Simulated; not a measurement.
# Si2LuAg2, PBE: a self-consistent calculation at fixed positions

Program: an electronic-structure code (development build), plane waves with its own PAW datasets. The cell is a known structure type with other elements put in, then strained and with its atoms displaced. It was generated, and needn't be a real material.

## Input

Lengths are in Å, energies in eV and positions fractional. Keys for the starting density, mixing and convergence are left out.

```yaml
crystal:
  lattice:
    - [0.006526, 4.106604, -0.013644]
    - [4.09081, 0.006526, -0.00553]
    - [2.055595, 2.073656, -5.125348]
  atoms:
    - { symbol: Si, position: [0.317295, 0.364125, 0.261673] }
    - { symbol: Si, position: [0.556785, 0.640792, 0.81136] }
    - { symbol: Lu, position: [0.970961, 0.950373, 0.026632] }
    - { symbol: Ag, position: [0.781754, 0.202268, 0.490227] }
    - { symbol: Ag, position: [0.255953, 0.820359, 0.524611] }
kpoints:
  mp_grid: { grid: [5, 5, 4], shift: [0.5, 0.0, 0.5] }
magnetization:
  spin_polarized: false
scf:
  occupations: { method: gaussian, width: 0.0132 }
  lower_state_search: "off"
hamiltonian:
  pseudopotentials: { kind: paw }
  xc: pbe
basis:
  ecutwfc: 420
```

## Result

- Free energy: -31184.1136 eV per cell, -6236.8227 eV per atom (its zero depends on the PAW datasets)
- Energy extrapolated to zero smearing: -31184.1134 eV per cell
- Valence electrons: 71
- k-points at the start of the run: 50
- Spin: not polarised

Electrons near each atom are the smooth valence density's integral over a sphere (radii in Å: Si 1.40, Lu 1.40, Ag 1.40). The spheres may overlap, only waves up to 11 Å⁻¹ are summed, and the values aren't ionic charges.

| Atom | Electrons |
|---|---|
| Si 1 | 4.27 |
| Si 2 | 3.73 |
| Lu 3 | 22.85 |
| Ag 4 | 18.71 |
| Ag 5 | 18.64 |

Long-wave Fourier components of the smooth valence density, as its integral over the cell times exp(-iG·r), in electrons:

| h k l | d, Å | Re | Im |
|---|---|---|---|
| 0 0 1 | 5.116 | -10.4 | -2.27 |
| 1 0 1 | 3.820 | 17.2 | -0.34 |
| 1 0 0 | 3.802 | 18.9 | 2.17 |
| 0 1 1 | 3.802 | 2.72 | 5.16 |
| 0 1 0 | 3.795 | 26.5 | 5.26 |
| 1 1 1 | 2.903 | -4.22 | 11.1 |
| 1 -1 0 | 2.894 | -3.67 | -0.32 |
| 1 0 2 | 2.632 | 13.3 | -1.79 |
| 0 1 2 | 2.623 | 28.5 | -2.60 |
| 0 1 -1 | 2.616 | 8.94 | 7.60 |
| 1 0 -1 | 2.615 | 11.1 | 6.14 |
| 0 0 2 | 2.558 | 35.0 | -6.52 |
| 1 1 2 | 2.532 | 33.9 | -2.97 |
| 1 -1 1 | 2.522 | 35.0 | -6.40 |

This state isn't known to be the ground state.
